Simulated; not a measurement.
# SrPdSn3, PBE0: a self-consistent calculation at fixed positions

Program: an electronic-structure code (development build), plane waves with its own PAW datasets. The cell matches entry 1523463 of the Crystallography Open Database, at 1.033 times its volume per atom.

## Input

Lengths are in Å, energies in eV and positions fractional. Keys for the starting density, mixing and convergence are left out.

```yaml
crystal:
  lattice:
    - [0.0, 4.842283, 0.0]
    - [4.842283, 0.0, 0.0]
    - [2.421142, 2.421142, -5.676288]
  atoms:
    - { symbol: Sr, position: [0.0, 0.0, 0.0] }
    - { symbol: Pd, position: [0.642, 0.642, 0.716] }
    - { symbol: Sn, position: [0.745, 0.245, 0.51] }
    - { symbol: Sn, position: [0.245, 0.745, 0.51] }
    - { symbol: Sn, position: [0.409, 0.409, 0.182] }
kpoints:
  mp_grid: { grid: [3, 3, 2], shift: [0, 0, 0] }
magnetization:
  spin_polarized: false
scf:
  occupations: { method: fermi_dirac }
hamiltonian:
  pseudopotentials: { kind: paw }
  xc: pbe0
basis:
  ecutwfc: 420
```

## Result

The hybrid ran on the mesh above. Its free energy and density were then corrected to a 4×4×3 mesh, by adding the change that a PBE run showed between the two meshes.

- Free energy: -28607.3140 eV per cell, -5721.4628 eV per atom (its zero depends on the PAW datasets)
- Valence electrons: 70
- k-points at the start of the run: 8
- Spin: not polarised

Electrons near each atom are the smooth valence density's integral over a sphere (radii in Å: Sr 1.40, Pd 1.40, Sn 1.40). The spheres may overlap, only waves up to 11 Å⁻¹ are summed, and the values aren't ionic charges.

| Atom | Electrons |
|---|---|
| Sr 1 | 7.96 |
| Pd 2 | 17.44 |
| Sn 3 | 12.24 |
| Sn 4 | 12.24 |
| Sn 5 | 12.27 |

Long-wave Fourier components of the smooth valence density, as its integral over the cell times exp(-iG·r), in electrons:

| h k l | d, Å | Re | Im |
|---|---|---|---|
| 0 0 1 | 5.676 | -14.3 | 6.30 |
| 0 1 0 | 4.454 | -11.6 | 5.71 |
| 0 1 1 | 4.454 | -11.6 | -5.70 |
| 1 0 0 | 4.454 | -11.6 | 5.71 |
| 1 0 1 | 4.454 | -11.6 | -5.70 |
| 1 1 1 | 3.424 | 9.02 | 0.00 |
| 1 -1 0 | 3.424 | 9.02 | 0.00 |
| 0 1 2 | 2.982 | 16.1 | 2.81 |
| 0 1 -1 | 2.982 | 16.1 | -2.80 |
| 1 0 2 | 2.982 | 16.1 | 2.81 |
| 1 0 -1 | 2.982 | 16.1 | -2.80 |
| 1 1 0 | 2.932 | 21.2 | -2.96 |
| 1 1 2 | 2.932 | 21.2 | 2.95 |
| 1 -1 1 | 2.932 | 21.2 | 2.95 |

This state isn't known to be the ground state.
